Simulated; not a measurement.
# Pd4F8, r2SCAN: a self-consistent calculation at fixed positions

Program: an electronic-structure code (development build), plane waves with its own PAW datasets. The cell matches entry 1008246 of the Crystallography Open Database, at 1.020 times its volume per atom.

## Input

Lengths are in Å, energies in eV and positions fractional. Keys for the starting density, mixing and convergence are left out.

```yaml
crystal:
  lattice:
    - [5.36379568, 0.0, 0.0]
    - [0.0, 5.36379568, 0.0]
    - [0.0, 0.0, 5.36379568]
  atoms:
    - { symbol: Pd, position: [0.0, 0.0, 0.0] }
    - { symbol: Pd, position: [0.5, 0.0, 0.5] }
    - { symbol: Pd, position: [0.5, 0.5, 0.0] }
    - { symbol: Pd, position: [0.0, 0.5, 0.5] }
    - { symbol: F, position: [0.344, 0.344, 0.344] }
    - { symbol: F, position: [0.156, 0.656, 0.844] }
    - { symbol: F, position: [0.844, 0.156, 0.656] }
    - { symbol: F, position: [0.656, 0.844, 0.156] }
    - { symbol: F, position: [0.658, 0.658, 0.658] }
    - { symbol: F, position: [0.842, 0.342, 0.158] }
    - { symbol: F, position: [0.158, 0.842, 0.342] }
    - { symbol: F, position: [0.342, 0.158, 0.842] }
kpoints:
  mp_grid: { grid: [4, 4, 4], shift: [0.0, 0.0, 0.0] }
magnetization:
  spin_polarized: false
scf:
  occupations: { method: fermi_dirac }
  lower_state_search: "off"
hamiltonian:
  pseudopotentials: { kind: paw }
  xc: r2scan
basis:
  ecutwfc: 500
```

## Result

- Free energy: -34412.6642 eV per cell, -2867.7220 eV per atom (its zero depends on the PAW datasets)
- Energy extrapolated to zero smearing: -34412.5298 eV per cell
- Valence electrons: 128
- k-points at the start of the run: 11
- Spin: not polarised

Electrons near each atom are the smooth valence density's integral over a sphere (radii in Å: Pd 1.40, F 0.96). The spheres may overlap, only waves up to 11 Å⁻¹ are summed, and the values aren't ionic charges.

| Atom | Electrons |
|---|---|
| Pd 1 | 16.91 |
| Pd 2 | 16.91 |
| Pd 3 | 16.91 |
| Pd 4 | 16.91 |
| F 5 | 6.67 |
| F 6 | 6.67 |
| F 7 | 6.67 |
| F 8 | 6.67 |
| F 9 | 6.67 |
| F 10 | 6.67 |
| F 11 | 6.67 |
| F 12 | 6.67 |

Long-wave Fourier components of the smooth valence density, as the integral over the cell of the density times exp(-iG·r), in electrons:

| h k l | d, Å | Re | Im |
|---|---|---|---|
| 0 1 1 | 3.793 | 0.00 | 0.12 |
| 0 1 -1 | 3.793 | 0.00 | 0.12 |
| 1 0 1 | 3.793 | 0.00 | 0.12 |
| 1 0 -1 | 3.793 | 0.00 | -0.12 |
| 1 1 0 | 3.793 | 0.00 | 0.12 |
| 1 -1 0 | 3.793 | 0.00 | 0.12 |
| 1 1 1 | 3.097 | 39.7 | -0.32 |
| 1 1 -1 | 3.097 | 39.7 | 0.32 |
| 1 -1 1 | 3.097 | 39.7 | 0.32 |
| 1 -1 -1 | 3.097 | 39.7 | -0.32 |
| 0 0 2 | 2.682 | 26.2 | 0.00 |
| 0 2 0 | 2.682 | 26.2 | 0.00 |
| 2 0 0 | 2.682 | 26.2 | 0.00 |
| 0 1 2 | 2.399 | 0.00 | -0.28 |

This state isn't known to be the ground state.
